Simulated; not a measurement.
# Zr2Al4C5, a composed functional: a self-consistent calculation at fixed positions

Program: an electronic-structure code (development build), plane waves with its own PAW datasets. The cell is a known structure type with other elements put in, at an estimated volume, with no exact symmetry. It was generated, and needn't be a real material.

## Input

Lengths are in Å, energies in eV and positions fractional. Keys for the starting density, mixing and convergence are left out.

```yaml
crystal:
  lattice:
    - [3.21833058, 0.06346445, 0.00504622]
    - [-1.55420357, 2.8622962, -0.04001971]
    - [-1.57011067, 0.75502849, 14.08384806]
  atoms:
    - { symbol: Zr, position: [0.62724, 0.355041, 0.891831] }
    - { symbol: Al, position: [0.192579, 0.837068, 0.527911] }
    - { symbol: Al, position: [0.366439, 0.609915, 0.055815] }
    - { symbol: C, position: [0.995681, 0.983748, 0.995332] }
    - { symbol: C, position: [0.271783, 0.725265, 0.797296] }
    - { symbol: Al, position: [0.055267, 0.940769, 0.210056] }
    - { symbol: Zr, position: [0.904465, 0.088849, 0.693152] }
    - { symbol: C, position: [0.524975, 0.452496, 0.596084] }
    - { symbol: C, position: [0.40417, 0.618429, 0.195818] }
    - { symbol: Al, position: [0.408163, 0.511689, 0.349177] }
    - { symbol: C, position: [0.105337, 0.852329, 0.385932] }
kpoints:
  mp_grid: { grid: [6, 6, 2], shift: [0.0, 0.0, 0.5] }
magnetization:
  spin_polarized: false
scf:
  occupations: { method: fermi_dirac }
  lower_state_search: "off"
hamiltonian:
  pseudopotentials: { kind: paw }
  xc: { exchange: r2scan, correlation: pbesol }
basis:
  ecutwfc: 500
```

## Result

- Free energy: -11842.6262 eV per cell, -1076.6024 eV per atom (its zero depends on the PAW datasets)
- Energy extrapolated to zero smearing: -11842.6014 eV per cell
- Valence electrons: 56
- k-points at the start of the run: 36
- Spin: not polarised

Electrons near each atom are the smooth valence density's integral over a sphere (radii in Å: Zr 1.40, Al 1.40, C 1.06). The spheres may overlap, only waves up to 11 Å⁻¹ are summed, and the values aren't ionic charges.

| Atom | Electrons |
|---|---|
| Zr 1 | 10.23 |
| Al 2 | 2.62 |
| Al 3 | 2.83 |
| C 4 | 3.99 |
| C 5 | 3.91 |
| Al 6 | 3.17 |
| Zr 7 | 10.20 |
| C 8 | 3.98 |
| C 9 | 4.26 |
| Al 10 | 3.01 |
| C 11 | 4.06 |

Long-wave Fourier components of the smooth valence density, as its integral over the cell times exp(-iG·r), in electrons:

| h k l | d, Å | Re | Im |
|---|---|---|---|
| 0 0 1 | 14.095 | 4.06 | 12.4 |
| 0 0 2 | 7.048 | -4.97 | 2.40 |
| 0 0 3 | 4.698 | 4.05 | 4.02 |
| 0 0 4 | 3.524 | -5.34 | 8.17 |
| 0 1 0 | 2.890 | 0.54 | -1.03 |
| 0 1 1 | 2.855 | 4.77 | -0.27 |
| 1 0 0 | 2.850 | 0.19 | 1.27 |
| 1 0 -1 | 2.836 | 3.48 | 0.93 |
| 0 0 5 | 2.819 | 1.23 | -0.17 |
| 0 1 -1 | 2.808 | -8.55 | -3.31 |
| 1 -1 -1 | 2.757 | -0.49 | -1.77 |
| 1 0 1 | 2.753 | -8.22 | 2.74 |
| 1 -1 0 | 2.748 | 4.36 | -0.87 |
| 1 0 -2 | 2.716 | -1.01 | 2.72 |

This state isn't known to be the ground state.
